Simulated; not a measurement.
# F6GaSr, RPBE with spin-orbit coupling: a self-consistent calculation at fixed positions

Program: an electronic-structure code (development build), plane waves with its own PAW datasets. The cell is a known structure type with other elements put in, then strained and with its atoms displaced. It was generated, and needn't be a real material.

## Input

Lengths are in Å, energies in eV and positions fractional. Keys for the starting density, mixing and convergence are left out.

```yaml
crystal:
  lattice:
    - [3.446489, 1.98667, 2.246161]
    - [-3.44343, 1.986906, 2.241249]
    - [0.001734, -3.973267, 2.24344]
  atoms:
    - { symbol: F, position: [0.254306, 0.923815, 0.249717] }
    - { symbol: F, position: [0.255467, 0.24451, 0.928009] }
    - { symbol: F, position: [0.92356, 0.253726, 0.252474] }
    - { symbol: F, position: [0.74991, 0.079449, 0.754043] }
    - { symbol: F, position: [0.076103, 0.749379, 0.757886] }
    - { symbol: F, position: [0.747267, 0.744322, 0.073499] }
    - { symbol: Ga, position: [0.004708, 0.99928, 0.995984] }
    - { symbol: Sr, position: [0.509916, 0.504716, 0.49778] }
kpoints:
  mp_grid: { grid: [4, 4, 4], shift: [0.0, 0.0, 0.5] }
magnetization:
  noncollinear: true
  spin_orbit: true
scf:
  occupations: { method: cold, width: 0.0488 }
hamiltonian:
  pseudopotentials: { kind: paw_fr }
  xc: rpbe
basis:
  ecutwfc: 420
```

## Result

- Free energy: -12199.7393 eV per cell, -1524.9674 eV per atom (its zero depends on the PAW datasets)
- Energy extrapolated to zero smearing: -12199.7397 eV per cell
- Valence electrons: 65
- k-points at the start of the run: 32
- Spin: spinor wavefunctions, with every site's spin moment under 0.01 μB

Electrons near each atom are the smooth valence density's integral over a sphere (radii in Å: F 0.96, Ga 1.40, Sr 1.40). The spheres may overlap, only waves up to 11 Å⁻¹ are summed, and the values aren't ionic charges.

| Atom | Electrons |
|---|---|
| F 1 | 6.88 |
| F 2 | 6.91 |
| F 3 | 6.85 |
| F 4 | 6.89 |
| F 5 | 6.93 |
| F 6 | 6.86 |
| Ga 7 | 19.31 |
| Sr 8 | 7.92 |

Long-wave Fourier components of the smooth valence density, as its integral over the cell times exp(-iG·r), in electrons:

| h k l | d, Å | Re | Im |
|---|---|---|---|
| 1 0 0 | 4.467 | 14.7 | 0.12 |
| 0 0 1 | 4.462 | 15.7 | 0.10 |
| 0 1 0 | 4.462 | 14.9 | 0.13 |
| 1 -1 0 | 3.445 | 15.4 | -1.06 |
| 0 1 -1 | 3.442 | 16.0 | -0.38 |
| 1 0 -1 | 3.442 | 15.9 | -1.11 |
| 1 0 1 | 2.933 | 12.2 | -0.20 |
| 1 1 0 | 2.931 | 12.3 | -1.08 |
| 0 1 1 | 2.929 | 12.5 | 0.68 |
| 1 -1 1 | 2.728 | 13.7 | -0.51 |
| 1 -1 -1 | 2.725 | 13.4 | -1.00 |
| 1 1 -1 | 2.725 | 13.8 | -0.17 |
| 1 1 1 | 2.244 | -19.6 | 0.67 |
| 2 0 0 | 2.233 | -2.28 | -0.43 |

A later search on this cell and these settings reached a lower state, so the state above isn't the ground state.
